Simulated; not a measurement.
# Pr2In2S4Cl2, a composed functional +U: a self-consistent calculation at fixed positions

Program: an electronic-structure code (development build), plane waves with its own PAW datasets. The cell is a known structure type with other elements put in, at an estimated volume. It was generated, and needn't be a real material.

## Input

Lengths are in Å, energies in eV and positions fractional. Keys for the starting density, mixing and convergence are left out.

```yaml
crystal:
  lattice:
    - [4.245497, 0.0, 0.0]
    - [0.0, 4.247004, 0.0]
    - [0.0, 0.0, 13.538563]
  atoms:
    - { symbol: Pr, position: [0.25, 0.25, 0.09593] }
    - { symbol: Pr, position: [0.75, 0.75, 0.90407] }
    - { symbol: In, position: [0.25, 0.25, 0.60858] }
    - { symbol: In, position: [0.75, 0.75, 0.39142] }
    - { symbol: S, position: [0.25, 0.25, 0.4121] }
    - { symbol: S, position: [0.75, 0.75, 0.5879] }
    - { symbol: S, position: [0.25, 0.25, 0.79446] }
    - { symbol: S, position: [0.75, 0.75, 0.20554] }
    - { symbol: Cl, position: [0.75, 0.25, 0.0] }
    - { symbol: Cl, position: [0.25, 0.75, 0.0] }
kpoints:
  mp_grid: { grid: [4, 4, 2], shift: [0.0, 0.0, 0.5] }
magnetization:
  spin_polarized: false
scf:
  occupations: { method: fermi_dirac }
hamiltonian:
  pseudopotentials: { kind: paw }
  xc: { exchange: { rpw86: 0.34, slater: 0.66 }, correlation: pbesol }
  hubbard:
    projectors: all-electron-ortho-atomic
    sites: [{ species: In, l: d, u_eff: 7.93 }]
total_charge: -1
basis:
  ecutwfc: 420
```

## Result

- Free energy: -30201.8521 eV per cell, -3020.1852 eV per atom (its zero depends on the PAW datasets)
- Energy extrapolated to zero smearing: -30201.4734 eV per cell
- Valence electrons: 91
- k-points at the start of the run: 9
- Spin: not polarised

Electrons near each atom are the smooth valence density's integral over a sphere (radii in Å: Pr 1.40, In 1.40, S 1.32, Cl 1.28). The spheres may overlap, only waves up to 11 Å⁻¹ are summed, and the values aren't ionic charges.

| Atom | Electrons |
|---|---|
| Pr 1 | 10.78 |
| Pr 2 | 10.78 |
| In 3 | 11.35 |
| In 4 | 11.35 |
| S 5 | 5.15 |
| S 6 | 5.15 |
| S 7 | 5.21 |
| S 8 | 5.21 |
| Cl 9 | 6.69 |
| Cl 10 | 6.69 |

Eigenvalues of the Hubbard occupation matrices (for one spin):

- In 3 4d: 1.00 1.00 1.00 1.00 1.00
- In 4 4d: 1.00 1.00 1.00 1.00 1.00

Long-wave Fourier components of the smooth valence density, as its integral over the cell times exp(-iG·r), in electrons:

| h k l | d, Å | Re | Im |
|---|---|---|---|
| 0 0 1 | 13.539 | 7.67 | 0.00 |
| 0 0 2 | 6.769 | 20.4 | 0.00 |
| 0 0 3 | 4.513 | 9.81 | 0.00 |
| 0 1 1 | 4.052 | 6.26 | 0.00 |
| 0 1 -1 | 4.052 | -6.26 | 0.00 |
| 1 0 1 | 4.051 | 6.26 | 0.00 |
| 1 0 -1 | 4.051 | -6.26 | 0.00 |
| 0 1 2 | 3.598 | -20.2 | 0.00 |
| 0 1 -2 | 3.598 | 20.2 | 0.00 |
| 1 0 2 | 3.597 | -20.2 | 0.00 |
| 1 0 -2 | 3.597 | 20.2 | 0.00 |
| 0 0 4 | 3.385 | -17.7 | 0.00 |
| 0 1 3 | 3.093 | -7.08 | 0.00 |
| 0 1 -3 | 3.093 | 7.08 | 0.00 |

This state isn't known to be the ground state.
